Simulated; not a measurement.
# Pr4Cd4Au4, r2SCAN: a self-consistent calculation at fixed positions

Program: an electronic-structure code (development build), plane waves with its own PAW datasets. The cell is a known structure type with other elements put in, then strained and with its atoms displaced. It was generated, and needn't be a real material.

## Input

Lengths are in Å, energies in eV and positions fractional. Keys for the starting density, mixing and convergence are left out.

```yaml
crystal:
  lattice:
    - [7.378166, -0.058348, 0.082038]
    - [-0.034527, 4.419548, -0.001061]
    - [0.098202, -0.002146, 9.154659]
  atoms:
    - { symbol: Pr, position: [0.035008, 0.255756, 0.693435] }
    - { symbol: Pr, position: [0.460947, 0.758514, 0.190462] }
    - { symbol: Pr, position: [0.526606, 0.242144, 0.812548] }
    - { symbol: Pr, position: [0.947143, 0.735146, 0.323091] }
    - { symbol: Cd, position: [0.136962, 0.243952, 0.048839] }
    - { symbol: Cd, position: [0.360566, 0.749389, 0.552927] }
    - { symbol: Cd, position: [0.624937, 0.278637, 0.449502] }
    - { symbol: Cd, position: [0.869915, 0.704803, 0.941847] }
    - { symbol: Au, position: [0.22618, 0.248863, 0.374212] }
    - { symbol: Au, position: [0.240604, 0.695766, 0.877912] }
    - { symbol: Au, position: [0.744713, 0.233273, 0.12828] }
    - { symbol: Au, position: [0.733325, 0.753555, 0.628755] }
kpoints:
  mp_grid: { grid: [3, 4, 2], shift: [0.5, 0.0, 0.5] }
magnetization:
  spin_polarized: false
scf:
  occupations: { method: fermi_dirac }
  lower_state_search: standard
hamiltonian:
  pseudopotentials: { kind: paw }
  xc: r2scan
basis:
  ecutwfc: 500
```

## Result

- Free energy: -113523.2984 eV per cell, -9460.2749 eV per atom (its zero depends on the PAW datasets)
- Energy extrapolated to zero smearing: -113522.5656 eV per cell
- Valence electrons: 208
- k-points at the start of the run: 12
- Spin: not polarised

Electrons near each atom are the smooth valence density's integral over a sphere (radii in Å: Pr 1.40, Cd 1.40, Au 1.40). The spheres may overlap, only waves up to 11 Å⁻¹ are summed, and the values aren't ionic charges.

| Atom | Electrons |
|---|---|
| Pr 1 | 10.36 |
| Pr 2 | 10.34 |
| Pr 3 | 10.36 |
| Pr 4 | 10.35 |
| Cd 5 | 18.84 |
| Cd 6 | 18.80 |
| Cd 7 | 18.81 |
| Cd 8 | 18.81 |
| Au 9 | 17.91 |
| Au 10 | 17.99 |
| Au 11 | 17.91 |
| Au 12 | 17.93 |

Long-wave Fourier components of the smooth valence density, as its integral over the cell times exp(-iG·r), in electrons:

| h k l | d, Å | Re | Im |
|---|---|---|---|
| 0 0 1 | 9.153 | -0.33 | 1.47 |
| 1 0 0 | 7.376 | 0.64 | -1.21 |
| 1 0 1 | 5.806 | 30.6 | -1.28 |
| 1 0 -1 | 5.683 | 29.1 | -0.69 |
| 0 0 2 | 4.577 | 27.2 | 2.63 |
| 0 1 0 | 4.419 | -10.2 | -1.22 |
| 0 1 -1 | 3.980 | 29.4 | 2.98 |
| 0 1 1 | 3.979 | -35.0 | -6.69 |
| 1 0 2 | 3.927 | 23.4 | 3.24 |
| 1 0 -2 | 3.851 | -22.5 | -9.50 |
| 1 -1 0 | 3.817 | -0.99 | 2.16 |
| 1 1 0 | 3.765 | -4.11 | -0.86 |
| 2 0 0 | 3.688 | -34.7 | -7.18 |
| 1 -1 1 | 3.538 | -3.59 | -0.05 |

This state isn't known to be the ground state.
